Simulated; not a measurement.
# HgPd, HSE06: a self-consistent calculation at fixed positions

Program: an electronic-structure code (development build), plane waves with its own PAW datasets. The cell is strained, with displaced atoms. It was generated, and needn't be a real material.

## Input

Lengths are in Å, energies in eV and positions fractional. Keys for the starting density, mixing and convergence are left out.

```yaml
crystal:
  lattice:
    - [3.082758, 0.018704, -0.0192]
    - [0.018704, 3.106354, -0.045727]
    - [-0.023489, -0.055943, 3.767585]
  atoms:
    - { symbol: Hg, position: [0.001929, 0.966193, 0.031283] }
    - { symbol: Pd, position: [0.532659, 0.48966, 0.478888] }
kpoints:
  mp_grid: { grid: [4, 4, 3], shift: [0, 0, 0] }
magnetization:
  spin_polarized: false
scf:
  occupations: { method: cold, width: 0.0725 }
hamiltonian:
  pseudopotentials: { kind: paw }
  xc: hse06
basis:
  ecutwfc: 420
```

## Result

The hybrid ran on the mesh above. Its free energy and density were then corrected to a 6×6×5 mesh, by adding the change that a PBE run showed between the two meshes.

- Free energy: -20792.5086 eV per cell, -10396.2543 eV per atom (its zero depends on the PAW datasets)
- Valence electrons: 38
- k-points at the start of the run: 26
- Spin: not polarised

Electrons near each atom are the smooth valence density's integral over a sphere (radii in Å: Hg 1.40, Pd 1.40). The spheres may overlap, only waves up to 11 Å⁻¹ are summed, and the values aren't ionic charges.

| Atom | Electrons |
|---|---|
| Hg 1 | 18.65 |
| Pd 2 | 17.29 |

Long-wave Fourier components of the smooth valence density, as its integral over the cell times exp(-iG·r), in electrons:

| h k l | d, Å | Re | Im |
|---|---|---|---|
| 0 0 1 | 3.766 | 0.86 | -4.67 |
| 0 1 0 | 3.105 | 0.56 | 1.93 |
| 1 0 0 | 3.082 | 1.07 | 2.29 |
| 0 1 -1 | 2.431 | 18.9 | 3.37 |
| 1 0 -1 | 2.400 | 18.7 | -1.31 |
| 1 0 1 | 2.371 | 18.9 | -2.71 |
| 0 1 1 | 2.362 | 18.9 | 1.98 |
| 1 1 0 | 2.201 | 17.2 | 0.59 |
| 1 -1 0 | 2.175 | 16.7 | -4.20 |
| 1 1 -1 | 1.925 | -0.02 | 4.73 |
| 1 -1 1 | 1.893 | -0.29 | -1.97 |
| 0 0 2 | 1.883 | 13.0 | -0.91 |
| 1 1 1 | 1.876 | 0.27 | 0.08 |
| 1 -1 -1 | 1.874 | 0.80 | 2.44 |

This state isn't known to be the ground state.
